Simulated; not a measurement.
# Si2La2Ru2, PBE: a self-consistent calculation at fixed positions

Program: an electronic-structure code (development build), plane waves with its own PAW datasets. The cell matches entry 1536459 of the Crystallography Open Database, at 1.028 times its volume per atom.

## Input

Lengths are in Å, energies in eV and positions fractional. Keys for the starting density, mixing and convergence are left out.

```yaml
crystal:
  lattice:
    - [4.250397, 0.0, 0.0]
    - [0.0, 4.250397, 0.0]
    - [0.0, 0.0, 7.14422]
  atoms:
    - { symbol: Si, position: [0.25, 0.25, 0.175] }
    - { symbol: Si, position: [0.75, 0.75, 0.825] }
    - { symbol: La, position: [0.25, 0.25, 0.679] }
    - { symbol: La, position: [0.75, 0.75, 0.321] }
    - { symbol: Ru, position: [0.75, 0.25, 0.0] }
    - { symbol: Ru, position: [0.25, 0.75, 0.0] }
kpoints:
  mp_grid: { grid: [4, 4, 3], shift: [0.0, 0.0, 0.5] }
magnetization:
  spin_polarized: false
scf:
  occupations: { method: fermi_dirac }
  lower_state_search: "off"
hamiltonian:
  pseudopotentials: { kind: paw }
  xc: pbe
basis:
  ecutwfc: 420
```

## Result

- Free energy: -25533.9288 eV per cell, -4255.6548 eV per atom (its zero depends on the PAW datasets)
- Energy extrapolated to zero smearing: -25533.8581 eV per cell
- Valence electrons: 62
- k-points at the start of the run: 12
- Spin: not polarised

Electrons near each atom are the smooth valence density's integral over a sphere (radii in Å: Si 1.40, La 1.40, Ru 1.40). The spheres may overlap, only waves up to 11 Å⁻¹ are summed, and the values aren't ionic charges.

| Atom | Electrons |
|---|---|
| Si 1 | 3.68 |
| Si 2 | 3.68 |
| La 3 | 8.27 |
| La 4 | 8.27 |
| Ru 5 | 15.35 |
| Ru 6 | 15.35 |

Long-wave Fourier components of the smooth valence density, as its integral over the cell times exp(-iG·r), in electrons:

| h k l | d, Å | Re | Im |
|---|---|---|---|
| 0 0 1 | 7.144 | 24.4 | 0.00 |
| 0 1 1 | 3.653 | 6.60 | 0.00 |
| 0 1 -1 | 3.653 | -6.60 | 0.00 |
| 1 0 1 | 3.653 | 6.60 | 0.00 |
| 1 0 -1 | 3.653 | -6.60 | 0.00 |
| 0 0 2 | 3.572 | 13.5 | 0.00 |
| 1 1 0 | 3.006 | 9.17 | 0.00 |
| 1 -1 0 | 3.006 | -9.17 | 0.00 |
| 1 1 1 | 2.770 | 20.2 | 0.00 |
| 1 1 -1 | 2.770 | 20.2 | 0.00 |
| 1 -1 1 | 2.770 | -20.2 | 0.00 |
| 1 -1 -1 | 2.770 | -20.2 | 0.00 |
| 0 1 2 | 2.735 | -6.41 | 0.00 |
| 0 1 -2 | 2.735 | 6.41 | 0.00 |

This state isn't known to be the ground state.
